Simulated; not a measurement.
# Rb2Br6W, a composed functional: a self-consistent calculation at fixed positions

Program: an electronic-structure code (development build), plane waves with its own PAW datasets. The cell is strained, with displaced atoms. It was generated, and needn't be a real material.

## Input

Lengths are in Å, energies in eV and positions fractional. Keys for the starting density, mixing and convergence are left out.

```yaml
crystal:
  lattice:
    - [0.074495, 5.413826, 5.608553]
    - [5.308944, 0.212753, 5.470295]
    - [5.374864, 5.341487, 0.146833]
  atoms:
    - { symbol: Rb, position: [0.250265, 0.228511, 0.274674] }
    - { symbol: Rb, position: [0.755219, 0.745187, 0.758026] }
    - { symbol: Br, position: [0.767602, 0.229474, 0.248706] }
    - { symbol: Br, position: [0.236959, 0.756638, 0.253981] }
    - { symbol: Br, position: [0.233145, 0.764582, 0.760124] }
    - { symbol: Br, position: [0.772243, 0.243275, 0.742881] }
    - { symbol: Br, position: [0.244898, 0.238433, 0.757432] }
    - { symbol: Br, position: [0.77271, 0.771334, 0.217111] }
    - { symbol: W, position: [0.999508, 0.022906, 0.985533] }
kpoints:
  mp_grid: { grid: [3, 3, 3], shift: [0.5, 0.0, 0.5] }
magnetization:
  spin_polarized: false
scf:
  occupations: { method: fermi_dirac }
  lower_state_search: "off"
hamiltonian:
  pseudopotentials: { kind: paw }
  xc: { exchange: { b88: 0.79, rpbe: 0.21 }, correlation: pbe }
basis:
  ecutwfc: 420
```

## Result

- Free energy: -33746.1661 eV per cell, -3749.5740 eV per atom (its zero depends on the PAW datasets)
- Energy extrapolated to zero smearing: -33746.0067 eV per cell
- Valence electrons: 74
- k-points at the start of the run: 14
- Spin: not polarised

Electrons near each atom are the smooth valence density's integral over a sphere (radii in Å: Rb 1.40, Br 1.40, W 1.40). The spheres may overlap, only waves up to 11 Å⁻¹ are summed, and the values aren't ionic charges.

| Atom | Electrons |
|---|---|
| Rb 1 | 7.44 |
| Rb 2 | 7.44 |
| Br 3 | 6.13 |
| Br 4 | 6.09 |
| Br 5 | 6.12 |
| Br 6 | 6.14 |
| Br 7 | 6.13 |
| Br 8 | 6.11 |
| W 9 | 12.22 |

Long-wave Fourier components of the smooth valence density, as its integral over the cell times exp(-iG·r), in electrons:

| h k l | d, Å | Re | Im |
|---|---|---|---|
| 1 1 1 | 6.339 | 13.1 | -0.57 |
| 1 0 0 | 6.219 | 15.4 | -0.11 |
| 0 0 1 | 6.114 | 12.3 | 1.16 |
| 0 1 0 | 6.010 | 15.1 | -1.48 |
| 1 1 0 | 5.460 | 8.57 | -1.68 |
| 0 1 1 | 5.303 | 8.36 | 0.41 |
| 1 0 1 | 5.264 | 8.29 | 2.79 |
| 2 1 1 | 3.894 | 11.8 | -0.24 |
| 1 2 1 | 3.805 | 11.5 | -1.18 |
| 1 0 -1 | 3.803 | 11.6 | 0.68 |
| 1 1 2 | 3.787 | 11.3 | -0.13 |
| 0 1 -1 | 3.693 | 11.0 | 1.12 |
| 1 -1 0 | 3.688 | 11.4 | 0.46 |
| 2 2 1 | 3.331 | 7.95 | -1.40 |

This state isn't known to be the ground state.
